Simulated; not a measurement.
# Na5SRuO2, r2SCAN: a self-consistent calculation at fixed positions

Program: an electronic-structure code (development build), plane waves with its own PAW datasets. The cell is a known structure type with other elements put in, at an estimated volume. It was generated, and needn't be a real material.

## Input

Lengths are in Å, energies in eV and positions fractional. Keys for the starting density, mixing and convergence are left out.

```yaml
crystal:
  lattice:
    - [4.621252, 0.0, 0.0]
    - [0.0, 4.621252, 0.0]
    - [0.0, 0.0, 8.096765]
  atoms:
    - { symbol: Na, position: [0.0, 0.0, 0.5] }
    - { symbol: S, position: [0.5, 0.5, 0.5] }
    - { symbol: Na, position: [0.0, 0.5, 0.2558] }
    - { symbol: Na, position: [0.5, 0.0, 0.2558] }
    - { symbol: Na, position: [0.0, 0.5, 0.7442] }
    - { symbol: Na, position: [0.5, 0.0, 0.7442] }
    - { symbol: Ru, position: [0.0, 0.0, 0.0] }
    - { symbol: O, position: [0.0, 0.0, 0.2187] }
    - { symbol: O, position: [0.0, 0.0, 0.7813] }
kpoints:
  mp_grid: { grid: [4, 4, 3], shift: [0.5, 0.5, 0.5] }
magnetization:
  spin_polarized: false
scf:
  occupations: { method: fermi_dirac }
  lower_state_search: "off"
hamiltonian:
  pseudopotentials: { kind: paw }
  xc: r2scan
basis:
  ecutwfc: 500
```

## Result

- Free energy: -15380.3125 eV per cell, -1708.9236 eV per atom (its zero depends on the PAW datasets)
- Energy extrapolated to zero smearing: -15380.2022 eV per cell
- Valence electrons: 79
- k-points at the start of the run: 6
- Spin: not polarised

Electrons near each atom are the smooth valence density's integral over a sphere (radii in Å: Na 1.40, S 1.32, Ru 1.40, O 0.95). The spheres may overlap, only waves up to 11 Å⁻¹ are summed, and the values aren't ionic charges.

| Atom | Electrons |
|---|---|
| Na 1 | 8.36 |
| S 2 | 5.26 |
| Na 3 | 8.35 |
| Na 4 | 8.35 |
| Na 5 | 8.35 |
| Na 6 | 8.35 |
| Ru 7 | 15.92 |
| O 8 | 5.80 |
| O 9 | 5.80 |

Long-wave Fourier components of the smooth valence density, as its integral over the cell times exp(-iG·r), in electrons:

| h k l | d, Å | Re | Im |
|---|---|---|---|
| 0 0 1 | 8.097 | 2.08 | 0.00 |
| 0 1 0 | 4.621 | 26.7 | 0.00 |
| 1 0 0 | 4.621 | 26.7 | 0.00 |
| 0 0 2 | 4.048 | -15.5 | 0.00 |
| 0 1 1 | 4.013 | 10.5 | 0.00 |
| 0 1 -1 | 4.013 | 10.5 | 0.00 |
| 1 0 1 | 4.013 | 10.5 | 0.00 |
| 1 0 -1 | 4.013 | 10.5 | 0.00 |
| 1 1 0 | 3.268 | 2.12 | 0.00 |
| 1 -1 0 | 3.268 | 2.12 | 0.00 |
| 0 1 2 | 3.045 | 5.18 | 0.00 |
| 0 1 -2 | 3.045 | 5.18 | 0.00 |
| 1 0 2 | 3.045 | 5.18 | 0.00 |
| 1 0 -2 | 3.045 | 5.18 | 0.00 |

This state isn't known to be the ground state.
